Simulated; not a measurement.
# BiRb2Y6, PBE: a self-consistent calculation at fixed positions

Program: an electronic-structure code (development build), plane waves with its own PAW datasets. The cell is a known structure type with other elements put in, at an estimated volume. It was generated, and needn't be a real material.

## Input

Lengths are in Å, energies in eV and positions fractional. Keys for the starting density, mixing and convergence are left out.

```yaml
crystal:
  lattice:
    - [0.0, 5.216682, 5.216682]
    - [5.216682, 0.0, 5.216682]
    - [5.216682, 5.216682, 0.0]
  atoms:
    - { symbol: Bi, position: [0.0, 0.0, 0.0] }
    - { symbol: Rb, position: [0.25, 0.25, 0.25] }
    - { symbol: Rb, position: [0.75, 0.75, 0.75] }
    - { symbol: "Y", position: [0.755, 0.245, 0.245] }
    - { symbol: "Y", position: [0.245, 0.755, 0.245] }
    - { symbol: "Y", position: [0.245, 0.755, 0.755] }
    - { symbol: "Y", position: [0.755, 0.245, 0.755] }
    - { symbol: "Y", position: [0.245, 0.245, 0.755] }
    - { symbol: "Y", position: [0.755, 0.755, 0.245] }
kpoints:
  mp_grid: { grid: [3, 3, 3], shift: [0.0, 0.0, 0.0] }
magnetization:
  spin_polarized: false
scf:
  occupations: { method: fermi_dirac }
  lower_state_search: "off"
hamiltonian:
  pseudopotentials: { kind: paw }
  xc: pbe
basis:
  ecutwfc: 420
```

## Result

- Free energy: -42012.6614 eV per cell, -4668.0735 eV per atom (its zero depends on the PAW datasets)
- Energy extrapolated to zero smearing: -42012.4402 eV per cell
- Valence electrons: 99
- k-points at the start of the run: 4
- Spin: not polarised

Electrons near each atom are the smooth valence density's integral over a sphere (radii in Å: Bi 1.40, Rb 1.40, Y 1.40). The spheres may overlap, only waves up to 11 Å⁻¹ are summed, and the values aren't ionic charges.

| Atom | Electrons |
|---|---|
| Bi 1 | 13.87 |
| Rb 2 | 7.55 |
| Rb 3 | 7.55 |
| Y 4 | 9.04 |
| Y 5 | 9.04 |
| Y 6 | 9.04 |
| Y 7 | 9.04 |
| Y 8 | 9.04 |
| Y 9 | 9.04 |

Long-wave Fourier components of the smooth valence density, as its integral over the cell times exp(-iG·r), in electrons:

| h k l | d, Å | Re | Im |
|---|---|---|---|
| 0 0 1 | 6.024 | 14.3 | 0.00 |
| 0 1 0 | 6.024 | 14.3 | 0.00 |
| 1 0 0 | 6.024 | 14.3 | 0.00 |
| 1 1 1 | 6.024 | 14.3 | 0.00 |
| 0 1 1 | 5.217 | 15.2 | 0.00 |
| 1 0 1 | 5.217 | 15.2 | 0.00 |
| 1 1 0 | 5.217 | 15.2 | 0.00 |
| 0 1 -1 | 3.689 | 7.31 | 0.00 |
| 1 0 -1 | 3.689 | 7.31 | 0.00 |
| 1 1 2 | 3.689 | 7.31 | 0.00 |
| 1 2 1 | 3.689 | 7.31 | 0.00 |
| 1 -1 0 | 3.689 | 7.31 | 0.00 |
| 2 1 1 | 3.689 | 7.31 | 0.00 |
| 1 1 -1 | 3.146 | 7.82 | 0.00 |

This state isn't known to be the ground state.
